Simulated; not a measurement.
# Li, PBE: a self-consistent calculation at fixed positions

Program: an electronic-structure code (development build), plane waves with its own PAW datasets. The system is an isolated atom, molecule or cluster in a periodic box.

## Input

Lengths are in Å, energies in eV and positions fractional. Keys for the starting density, mixing and convergence are left out.

```yaml
crystal:
  lattice:
    - [9.523472, 0.0, 0.0]
    - [0.0, 5.754622, 0.0]
    - [0.0, 0.0, 6.288925]
  atoms:
    - { symbol: Li, position: [0.808645, 0.290587, 0.718713] }
kpoints:
  mp_grid: { grid: [1, 1, 1], shift: [0.0, 0.0, 0.0] }
magnetization:
  spin_polarized: false
scf:
  occupations: { method: fermi_dirac }
  lower_state_search: "off"
hamiltonian:
  pseudopotentials: { kind: paw }
  xc: pbe
basis:
  ecutwfc: 420
```

## Result

- Free energy: -203.4254 eV per cell, -203.4254 eV per atom (its zero depends on the PAW datasets)
- Energy extrapolated to zero smearing: -203.3561 eV per cell
- Valence electrons: 3
- k-points at the start of the run: 1
- Spin: not polarised

Electrons near each atom are the smooth valence density's integral over a sphere (radii in Å: Li 1.40). The spheres may overlap, only waves up to 11 Å⁻¹ are summed, and the values aren't ionic charges.

| Atom | Electrons |
|---|---|
| Li 1 | 2.15 |

Long-wave Fourier components of the smooth valence density, as its integral over the cell times exp(-iG·r), in electrons:

| h k l | d, Å | Re | Im |
|---|---|---|---|
| 1 0 0 | 9.524 | 0.96 | 2.48 |
| 0 0 1 | 6.289 | -0.44 | 2.22 |
| 0 1 0 | 5.755 | -0.55 | -2.10 |
| 1 0 1 | 5.248 | -2.12 | 0.37 |
| 1 0 -1 | 5.248 | 1.82 | -1.15 |
| 1 1 0 | 4.925 | 1.69 | -1.21 |
| 1 -1 0 | 4.925 | -2.07 | 0.23 |
| 2 0 0 | 4.762 | -1.59 | 1.45 |
| 0 1 1 | 4.245 | 1.96 | -0.12 |
| 0 1 -1 | 4.245 | -1.77 | 0.86 |
| 1 1 1 | 3.878 | 0.79 | 1.75 |
| 1 1 -1 | 3.878 | -1.40 | -1.31 |
| 1 -1 1 | 3.878 | 0.16 | -1.91 |
| 1 -1 -1 | 3.878 | 0.58 | 1.83 |

This state isn't known to be the ground state.
